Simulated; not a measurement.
# Fe4Ce2, r2SCAN: a self-consistent calculation at fixed positions

Program: an electronic-structure code (development build), plane waves with its own PAW datasets. The cell matches entry 1540986 of the Crystallography Open Database, at 0.994 times its volume per atom.

## Input

Lengths are in Å, energies in eV and positions fractional. Keys for the starting density, mixing and convergence are left out.

```yaml
crystal:
  lattice:
    - [0.0, 3.65218406, 3.65218406]
    - [3.65218406, 0.0, 3.65218406]
    - [3.65218406, 3.65218406, 0.0]
  atoms:
    - { symbol: Fe, position: [0.625, 0.625, 0.625], spin: 0.26 }
    - { symbol: Fe, position: [0.125, 0.625, 0.625], spin: -0.26 }
    - { symbol: Fe, position: [0.625, 0.625, 0.125], spin: -0.26 }
    - { symbol: Fe, position: [0.625, 0.125, 0.625], spin: -0.26 }
    - { symbol: Ce, position: [0.0, 0.0, 0.0], spin: 3.99 }
    - { symbol: Ce, position: [0.25, 0.25, 0.25], spin: 3.99 }
kpoints:
  mp_grid: { grid: [4, 4, 4], shift: [0.0, 0.0, 0.0] }
magnetization:
  spin_polarized: true
scf:
  occupations: { method: fermi_dirac }
hamiltonian:
  pseudopotentials: { kind: paw }
  xc: r2scan
basis:
  ecutwfc: 500
```

## Result

- Free energy: -31122.7456 eV per cell, -5187.1243 eV per atom (its zero depends on the PAW datasets)
- Energy extrapolated to zero smearing: -31122.6197 eV per cell
- Valence electrons: 88
- k-points at the start of the run: 13
- Spin: collinear
- Total spin moment of the cell: about -6.0 μB

Electrons near each atom are the smooth valence density's integral over a sphere (radii in Å: Fe 1.40, Ce 1.40). The spheres may overlap, only waves up to 11 Å⁻¹ are summed, and the values aren't ionic charges. The spin moments are the program's own, from other spheres that don't overlap.

| Atom | Electrons | Spin moment, μB |
|---|---|---|
| Fe 1 | 15.76 | -2.50 |
| Fe 2 | 15.76 | -2.50 |
| Fe 3 | 15.76 | -2.50 |
| Fe 4 | 15.76 | -2.50 |
| Ce 5 | 9.61 | 1.22 |
| Ce 6 | 9.61 | 1.22 |

Long-wave Fourier components of the smooth valence density, as its integral over the cell times exp(-iG·r), in electrons:

| h k l | d, Å | Re | Im |
|---|---|---|---|
| 0 0 1 | 4.217 | -11.7 | 11.7 |
| 0 1 0 | 4.217 | -11.7 | 11.7 |
| 1 0 0 | 4.217 | -11.7 | 11.7 |
| 1 1 1 | 4.217 | -11.7 | -11.7 |
| 0 1 -1 | 2.583 | 6.70 | 0.00 |
| 1 0 -1 | 2.583 | 6.70 | 0.00 |
| 1 1 2 | 2.583 | 6.70 | 0.00 |
| 1 2 1 | 2.583 | 6.70 | 0.00 |
| 1 -1 0 | 2.583 | 6.70 | 0.00 |
| 2 1 1 | 2.583 | 6.70 | 0.00 |
| 0 1 2 | 2.202 | 15.1 | 15.1 |
| 0 2 1 | 2.202 | 15.1 | 15.1 |
| 1 0 2 | 2.202 | 15.1 | 15.1 |
| 1 1 -1 | 2.202 | 15.1 | -15.1 |

This state isn't known to be the ground state. An open f shell has many self-consistent states, and a run often ends in a higher one.
